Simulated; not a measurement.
# Cr2O2S3Nd2C, a composed functional: a self-consistent calculation at fixed positions

Program: an electronic-structure code (development build), plane waves with its own PAW datasets. The cell is a crystal's, with a point defect. It was generated, and needn't be a real material.

## Input

Lengths are in Å, energies in eV and positions fractional. Keys for the starting density, mixing and convergence are left out.

```yaml
crystal:
  lattice:
    - [-0.016752, -0.079698, 3.50308]
    - [-0.089717, -7.436306, 0.171214]
    - [5.332758, 0.04378, 1.725453]
  atoms:
    - { symbol: Cr, position: [0.500038, 0.50058, 0.999101] }
    - { symbol: Cr, position: [0.014425, 0.002053, 0.993744] }
    - { symbol: O, position: [0.838481, 0.926498, 0.32758] }
    - { symbol: O, position: [0.160279, 0.063267, 0.670945] }
    - { symbol: S, position: [0.536046, 0.800784, 0.917022] }
    - { symbol: S, position: [0.454294, 0.188207, 0.093731] }
    - { symbol: Nd, position: [0.270082, 0.791809, 0.4752] }
    - { symbol: Nd, position: [0.732353, 0.207254, 0.531457] }
    - { symbol: S, position: [0.868704, 0.521857, 0.276568] }
    - { symbol: C, position: [0.129621, 0.470266, 0.732555] }
kpoints:
  mp_grid: { grid: [5, 3, 4], shift: [0.0, 0.5, 0.5] }
magnetization:
  spin_polarized: false
scf:
  occupations: { method: fermi_dirac }
  lower_state_search: "off"
hamiltonian:
  pseudopotentials: { kind: paw }
  xc: { exchange: { b88: 0.41, slater: 0.59 }, correlation: pbe }
basis:
  ecutwfc: 420
```

## Result

- Free energy: -25033.2636 eV per cell, -2503.3264 eV per atom (its zero depends on the PAW datasets)
- Energy extrapolated to zero smearing: -25032.7188 eV per cell
- Valence electrons: 90
- k-points at the start of the run: 30
- Spin: not polarised

Electrons near each atom are the smooth valence density's integral over a sphere (radii in Å: Cr 1.40, O 0.95, S 1.32, Nd 1.40, C 1.06). The spheres may overlap, only waves up to 11 Å⁻¹ are summed, and the values aren't ionic charges.

| Atom | Electrons |
|---|---|
| Cr 1 | 13.72 |
| Cr 2 | 14.62 |
| O 3 | 5.77 |
| O 4 | 5.82 |
| S 5 | 5.55 |
| S 6 | 5.55 |
| Nd 7 | 11.83 |
| Nd 8 | 11.78 |
| S 9 | 5.49 |
| C 10 | 3.30 |

Long-wave Fourier components of the smooth valence density, as its integral over the cell times exp(-iG·r), in electrons:

| h k l | d, Å | Re | Im |
|---|---|---|---|
| 0 1 0 | 7.428 | 11.5 | 0.39 |
| 0 0 1 | 5.340 | 4.76 | -0.48 |
| 0 1 -1 | 4.393 | -10.1 | -1.40 |
| 0 1 1 | 4.280 | -1.75 | 1.12 |
| 0 2 0 | 3.714 | 14.0 | -0.29 |
| 1 0 0 | 3.335 | 1.15 | -0.64 |
| 1 0 1 | 3.317 | 1.54 | -0.99 |
| 1 1 0 | 3.103 | 25.7 | -1.64 |
| 0 2 -1 | 3.089 | 19.9 | -0.78 |
| 1 1 1 | 3.069 | 10.3 | 0.36 |
| 0 2 1 | 3.011 | 26.7 | -0.40 |
| 1 -1 1 | 2.991 | 25.0 | -0.17 |
| 1 -1 0 | 2.985 | 9.96 | -0.99 |
| 0 0 2 | 2.670 | 21.1 | 0.45 |

This state isn't known to be the ground state.
